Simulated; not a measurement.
# Cs2Ag6Se4, r2SCAN: a self-consistent calculation at fixed positions

Program: an electronic-structure code (development build), plane waves with its own PAW datasets. The cell is a slab in vacuum. It was generated, and needn't be a real material.

## Input

Lengths are in Å, energies in eV and positions fractional. Keys for the starting density, mixing and convergence are left out.

```yaml
crystal:
  lattice:
    - [9.125012, 0.0, 0.0]
    - [3.278298, 10.216924, 0.0]
    - [0.0, 0.0, 19.93184543]
  atoms:
    - { symbol: Cs, position: [0.979613, 0.210228, 0.45112538] }
    - { symbol: Cs, position: [0.081489, 0.611929, 0.48679022] }
    - { symbol: Ag, position: [0.420658, 0.007138, 0.51555951] }
    - { symbol: Ag, position: [0.661337, 0.788652, 0.42645324] }
    - { symbol: Se, position: [0.811186, 0.938221, 0.48142686] }
    - { symbol: Se, position: [0.242048, 0.895276, 0.46047557] }
    - { symbol: Ag, position: [0.687635, 0.842367, 0.57354676] }
    - { symbol: Ag, position: [0.451924, 0.713628, 0.52320492] }
    - { symbol: Se, position: [0.342102, 0.283607, 0.47414013] }
    - { symbol: Se, position: [0.697178, 0.559187, 0.45205797] }
    - { symbol: Ag, position: [0.647393, 0.131868, 0.55614646] }
    - { symbol: Ag, position: [0.513789, 0.413032, 0.5381594] }
kpoints:
  mp_grid: { grid: [2, 2, 1], shift: [0.0, 0.0, 0.0] }
magnetization:
  spin_polarized: false
scf:
  occupations: { method: fermi_dirac, width: 0.0484 }
  lower_state_search: "off"
hamiltonian:
  pseudopotentials: { kind: paw }
  xc: r2scan
efield:
  axis: 3
  dipole_correction: true
basis:
  ecutwfc: 500
```

## Result

- Free energy: -78907.3614 eV per cell, -6575.6135 eV per atom (its zero depends on the PAW datasets)
- Energy extrapolated to zero smearing: -78907.3595 eV per cell
- Valence electrons: 196
- k-points at the start of the run: 4
- Spin: not polarised

Electrons near each atom are the smooth valence density's integral over a sphere (radii in Å: Cs 1.40, Ag 1.40, Se 1.40). The spheres may overlap, only waves up to 11 Å⁻¹ are summed, and the values aren't ionic charges.

| Atom | Electrons |
|---|---|
| Cs 1 | 6.68 |
| Cs 2 | 6.69 |
| Ag 3 | 17.96 |
| Ag 4 | 18.03 |
| Se 5 | 14.97 |
| Se 6 | 14.95 |
| Ag 7 | 17.95 |
| Ag 8 | 17.96 |
| Se 9 | 14.83 |
| Se 10 | 14.95 |
| Ag 11 | 17.92 |
| Ag 12 | 17.86 |

Long-wave Fourier components of the smooth valence density, as the integral over the cell of the density times exp(-iG·r), in electrons:

| h k l | d, Å | Re | Im |
|---|---|---|---|
| 0 0 1 | 19.932 | -186 | -0.97 |
| 0 1 0 | 10.217 | 30.1 | 30.2 |
| 0 0 2 | 9.966 | 158 | 1.68 |
| 0 1 1 | 9.092 | -22.3 | -23.1 |
| 0 1 -1 | 9.092 | -34.0 | -31.7 |
| 1 0 0 | 8.689 | -70.9 | 31.3 |
| 1 0 1 | 7.965 | 63.2 | -38.2 |
| 1 0 -1 | 7.965 | 71.4 | -15.6 |
| 1 1 0 | 7.920 | -23.4 | -0.67 |
| 1 1 1 | 7.360 | 6.60 | 3.67 |
| 1 1 -1 | 7.360 | 34.5 | -2.76 |
| 0 1 2 | 7.134 | 12.3 | 12.5 |
| 0 1 -2 | 7.134 | 33.5 | 27.1 |
| 0 0 3 | 6.644 | -118 | -2.02 |

This state isn't known to be the ground state.
